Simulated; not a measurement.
# Mg, PBE: a self-consistent calculation at fixed positions

Program: an electronic-structure code (development build), plane waves with its own PAW datasets. The system is an isolated atom, molecule or cluster in a periodic box.

## Input

Lengths are in Å, energies in eV and positions fractional. Keys for the starting density, mixing and convergence are left out.

```yaml
crystal:
  lattice:
    - [5.922831, 0.0, 0.0]
    - [0.0, 5.560822, 0.0]
    - [0.0, 0.0, 7.556668]
  atoms:
    - { symbol: Mg, position: [0.614799, 0.78753, 0.040325] }
kpoints:
  mp_grid: { grid: [1, 1, 1], shift: [0.0, 0.0, 0.0] }
magnetization:
  spin_polarized: false
scf:
  occupations: { method: fermi_dirac }
  lower_state_search: "off"
hamiltonian:
  pseudopotentials: { kind: paw }
  xc: pbe
basis:
  ecutwfc: 420
```

## Result

- Free energy: -1922.9447 eV per cell, -1922.9447 eV per atom (its zero depends on the PAW datasets)
- Energy extrapolated to zero smearing: -1922.9447 eV per cell
- Valence electrons: 10
- k-points at the start of the run: 1
- Spin: not polarised

Electrons near each atom are the smooth valence density's integral over a sphere (radii in Å: Mg 1.40). The spheres may overlap, only waves up to 11 Å⁻¹ are summed, and the values aren't ionic charges.

| Atom | Electrons |
|---|---|
| Mg 1 | 8.63 |

Long-wave Fourier components of the smooth valence density, as its integral over the cell times exp(-iG·r), in electrons:

| h k l | d, Å | Re | Im |
|---|---|---|---|
| 0 0 1 | 7.557 | 8.88 | -2.30 |
| 1 0 0 | 5.923 | -6.53 | 5.75 |
| 0 1 0 | 5.561 | 2.00 | 8.30 |
| 1 0 1 | 4.662 | -4.62 | 6.81 |
| 1 0 -1 | 4.662 | -7.34 | 3.71 |
| 0 1 1 | 4.479 | 3.81 | 7.16 |
| 0 1 -1 | 4.479 | -0.14 | 8.10 |
| 1 1 0 | 4.054 | -6.41 | -4.52 |
| 1 -1 0 | 4.054 | 3.66 | 6.94 |
| 0 0 2 | 3.778 | 6.79 | -3.77 |
| 1 1 1 | 3.572 | -7.05 | -2.66 |
| 1 1 -1 | 3.572 | -4.88 | -5.75 |
| 1 -1 1 | 3.572 | 5.07 | 5.58 |
| 1 -1 -1 | 3.572 | 1.73 | 7.34 |

This state isn't known to be the ground state.
